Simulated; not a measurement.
# ZrK2B2O6, r2SCAN: a self-consistent calculation at fixed positions

Program: an electronic-structure code (development build), plane waves with its own PAW datasets. The cell is strained, with displaced atoms. It was generated, and needn't be a real material.

## Input

Lengths are in Å, energies in eV and positions fractional. Keys for the starting density, mixing and convergence are left out.

```yaml
crystal:
  lattice:
    - [2.620876, 4.636289, 0.020648]
    - [-2.711229, 4.688455, 0.007537]
    - [0.044609, -3.090261, 5.814885]
  atoms:
    - { symbol: Zr, position: [0.004047, 0.982818, 0.981261] }
    - { symbol: K, position: [0.199854, 0.21452, 0.617972] }
    - { symbol: K, position: [0.783189, 0.809352, 0.379159] }
    - { symbol: B, position: [0.421133, 0.36569, 0.193548] }
    - { symbol: B, position: [0.578437, 0.552791, 0.746282] }
    - { symbol: O, position: [0.264767, 0.256774, 0.211125] }
    - { symbol: O, position: [0.728211, 0.218676, 0.197941] }
    - { symbol: O, position: [0.215153, 0.707926, 0.213984] }
    - { symbol: O, position: [0.298057, 0.742109, 0.772615] }
    - { symbol: O, position: [0.736051, 0.753201, 0.790032] }
    - { symbol: O, position: [0.781706, 0.266844, 0.790698] }
kpoints:
  mp_grid: { grid: [4, 4, 3], shift: [0.5, 0.5, 0.0] }
magnetization:
  spin_polarized: false
scf:
  occupations: { method: fermi_dirac, width: 0.0103 }
  lower_state_search: "off"
hamiltonian:
  pseudopotentials: { kind: paw }
  xc: r2scan
basis:
  ecutwfc: 500
```

## Result

- Free energy: -11017.9224 eV per cell, -1001.6293 eV per atom (its zero depends on the PAW datasets)
- Energy extrapolated to zero smearing: -11017.9224 eV per cell
- Valence electrons: 72
- k-points at the start of the run: 24
- Spin: not polarised

Electrons near each atom are the smooth valence density's integral over a sphere (radii in Å: Zr 1.40, K 1.40, B 1.15, O 0.95). The spheres may overlap, only waves up to 11 Å⁻¹ are summed, and the values aren't ionic charges.

| Atom | Electrons |
|---|---|
| Zr 1 | 10.39 |
| K 2 | 7.87 |
| K 3 | 7.87 |
| B 4 | 4.90 |
| B 5 | 4.52 |
| O 6 | 5.97 |
| O 7 | 5.91 |
| O 8 | 5.75 |
| O 9 | 5.95 |
| O 10 | 5.79 |
| O 11 | 5.90 |

Long-wave Fourier components of the smooth valence density, as the integral over the cell of the density times exp(-iG·r), in electrons:

| h k l | d, Å | Re | Im |
|---|---|---|---|
| 0 0 1 | 5.824 | 7.37 | 1.22 |
| 0 1 0 | 4.508 | 7.83 | -0.10 |
| 1 1 -1 | 4.497 | 2.74 | -0.50 |
| 1 0 0 | 4.447 | 7.35 | 0.17 |
| 1 1 0 | 4.123 | 7.63 | 2.97 |
| 0 1 -1 | 4.119 | 8.19 | -0.06 |
| 1 0 -1 | 4.051 | 8.04 | 0.34 |
| 0 1 1 | 3.187 | -0.33 | -0.70 |
| 1 1 -2 | 3.178 | -1.44 | -0.97 |
| 1 0 1 | 3.176 | 0.25 | 0.86 |
| 0 0 2 | 2.912 | -19.5 | -0.60 |
| 1 1 1 | 2.804 | 24.5 | 2.80 |
| 0 1 -2 | 2.799 | 21.5 | -2.27 |
| 1 0 -2 | 2.771 | 21.2 | -1.00 |

This state isn't known to be the ground state.
